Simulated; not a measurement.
# Cm2As2, PBE with spin-orbit coupling: a self-consistent calculation at fixed positions

Program: an electronic-structure code (development build), plane waves with its own PAW datasets. The cell is strained, with displaced atoms. It was generated, and needn't be a real material.

## Input

Lengths are in Å, energies in eV and positions fractional. Keys for the starting density, mixing and convergence are left out.

```yaml
crystal:
  lattice:
    - [-2.932457, 5.856557, 3.016142]
    - [3.026343, 0.033882, 3.042265]
    - [3.007528, 2.939465, 0.052697]
  atoms:
    - { symbol: Cm, position: [0.264845, 0.776624, 0.469315], spin: 7, spin_axis: [0.7151, 0.69891, 0.01253] }
    - { symbol: Cm, position: [0.761064, 0.260335, 0.404538], spin: 7, spin_axis: [0.7151, 0.69891, 0.01253] }
    - { symbol: As, position: [0.037275, 0.067275, 0.04361] }
    - { symbol: As, position: [0.5617, 0.413791, 0.022916] }
kpoints:
  mp_grid: { grid: [3, 5, 5], shift: [0.5, 0.5, 0.0] }
magnetization:
  noncollinear: true
  spin_orbit: true
scf:
  occupations: { method: fermi_dirac }
hamiltonian:
  pseudopotentials: { kind: paw_fr }
  xc: pbe
basis:
  ecutwfc: 420
```

## Result

- Free energy: -42328.3870 eV per cell, -10582.0968 eV per atom (its zero depends on the PAW datasets)
- Energy extrapolated to zero smearing: -42328.3764 eV per cell
- Valence electrons: 66
- k-points at the start of the run: 75
- Spin: spinor wavefunctions
- Total spin moment of the cell: about (-10.0, -1.0, 6.2) μB

Electrons near each atom are the smooth valence density's integral over a sphere (radii in Å: Cm 1.40, As 1.40). The spheres may overlap, only waves up to 11 Å⁻¹ are summed, and the values aren't ionic charges. The spin moments are the program's own, under a smooth weight round each atom that overlaps its neighbours', so an atom can show some of a neighbour's spin and they needn't add up to the total.

| Atom | Electrons | Spin moment (x, y, z), μB |
|---|---|---|
| Cm 1 | 15.36 | -5.79, -0.02, 0.52 |
| Cm 2 | 15.65 | -2.92, -0.83, 4.82 |
| As 3 | 14.40 | -0.01, 0.00, 0.01 |
| As 4 | 14.55 | -0.01, -0.01, 0.05 |

Long-wave Fourier components of the smooth valence density, as its integral over the cell times exp(-iG·r), in electrons:

| h k l | d, Å | Re | Im |
|---|---|---|---|
| 1 0 0 | 6.830 | 0.29 | 2.08 |
| 0 1 1 | 3.639 | -7.30 | -13.3 |
| 0 1 0 | 3.622 | 1.78 | -10.8 |
| 1 0 1 | 3.534 | 4.67 | 1.69 |
| 1 1 1 | 3.487 | -3.02 | -13.1 |
| 1 -1 0 | 3.434 | -4.22 | -7.55 |
| 2 0 0 | 3.415 | -3.62 | -9.19 |
| 0 0 1 | 3.406 | 1.98 | -12.8 |
| 1 1 0 | 3.009 | 36.9 | -8.40 |
| 1 -1 -1 | 2.993 | 33.5 | -9.17 |
| 2 0 1 | 2.925 | 30.7 | -10.5 |
| 2 1 1 | 2.754 | -0.30 | -4.69 |
| 1 0 -1 | 2.720 | -2.69 | 4.15 |
| 2 -1 0 | 2.709 | 6.55 | 8.74 |

This state isn't known to be the ground state. An open f shell has many self-consistent states, and a run often ends in a higher one.
